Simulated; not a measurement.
# NaAuO3, r2SCAN: a self-consistent calculation at fixed positions

Program: an electronic-structure code (development build), plane waves with its own PAW datasets. The cell is a known structure type with other elements put in, at an estimated volume. It was generated, and needn't be a real material.

## Input

Lengths are in Å, energies in eV and positions fractional. Keys for the starting density, mixing and convergence are left out.

```yaml
crystal:
  lattice:
    - [2.562158, 2.838425, 0.0]
    - [2.562158, -2.838425, 0.0]
    - [0.0, 0.0, -3.6093]
  atoms:
    - { symbol: Na, position: [0.0, 0.0, 0.0] }
    - { symbol: Au, position: [0.5, 0.5, 0.5] }
    - { symbol: O, position: [0.0, 0.0, 0.5] }
    - { symbol: O, position: [0.5, 0.0, 0.0] }
    - { symbol: O, position: [0.0, 0.5, 0.0] }
kpoints:
  mp_grid: { grid: [5, 5, 5], shift: [0.0, 0.0, 0.5] }
magnetization:
  spin_polarized: false
scf:
  occupations: { method: fermi_dirac }
  lower_state_search: "off"
hamiltonian:
  pseudopotentials: { kind: paw }
  xc: r2scan
basis:
  ecutwfc: 500
```

## Result

- Free energy: -16343.5294 eV per cell, -3268.7059 eV per atom (its zero depends on the PAW datasets)
- Energy extrapolated to zero smearing: -16343.4032 eV per cell
- Valence electrons: 46
- k-points at the start of the run: 27
- Spin: not polarised

Electrons near each atom are the smooth valence density's integral over a sphere (radii in Å: Na 1.40, Au 1.40, O 0.95). The spheres may overlap, only waves up to 11 Å⁻¹ are summed, and the values aren't ionic charges.

| Atom | Electrons |
|---|---|
| Na 1 | 11.02 |
| Au 2 | 17.32 |
| O 3 | 5.43 |
| O 4 | 5.40 |
| O 5 | 5.40 |

Long-wave Fourier components of the smooth valence density, as its integral over the cell times exp(-iG·r), in electrons:

| h k l | d, Å | Re | Im |
|---|---|---|---|
| 0 1 0 | 3.804 | -1.37 | 0.00 |
| 1 0 0 | 3.804 | -1.37 | 0.00 |
| 0 0 1 | 3.609 | -1.21 | 0.00 |
| 1 -1 0 | 2.838 | 13.5 | 0.00 |
| 0 1 1 | 2.618 | 12.6 | 0.00 |
| 0 1 -1 | 2.618 | 12.6 | 0.00 |
| 1 0 1 | 2.618 | 12.6 | 0.00 |
| 1 0 -1 | 2.618 | 12.6 | 0.00 |
| 1 1 0 | 2.562 | 12.4 | 0.00 |
| 1 -1 1 | 2.231 | -12.7 | 0.00 |
| 1 -1 -1 | 2.231 | -12.7 | 0.00 |
| 1 1 1 | 2.089 | -11.6 | 0.00 |
| 1 1 -1 | 2.089 | -11.6 | 0.00 |
| 0 2 0 | 1.902 | 19.9 | 0.00 |

This state isn't known to be the ground state.
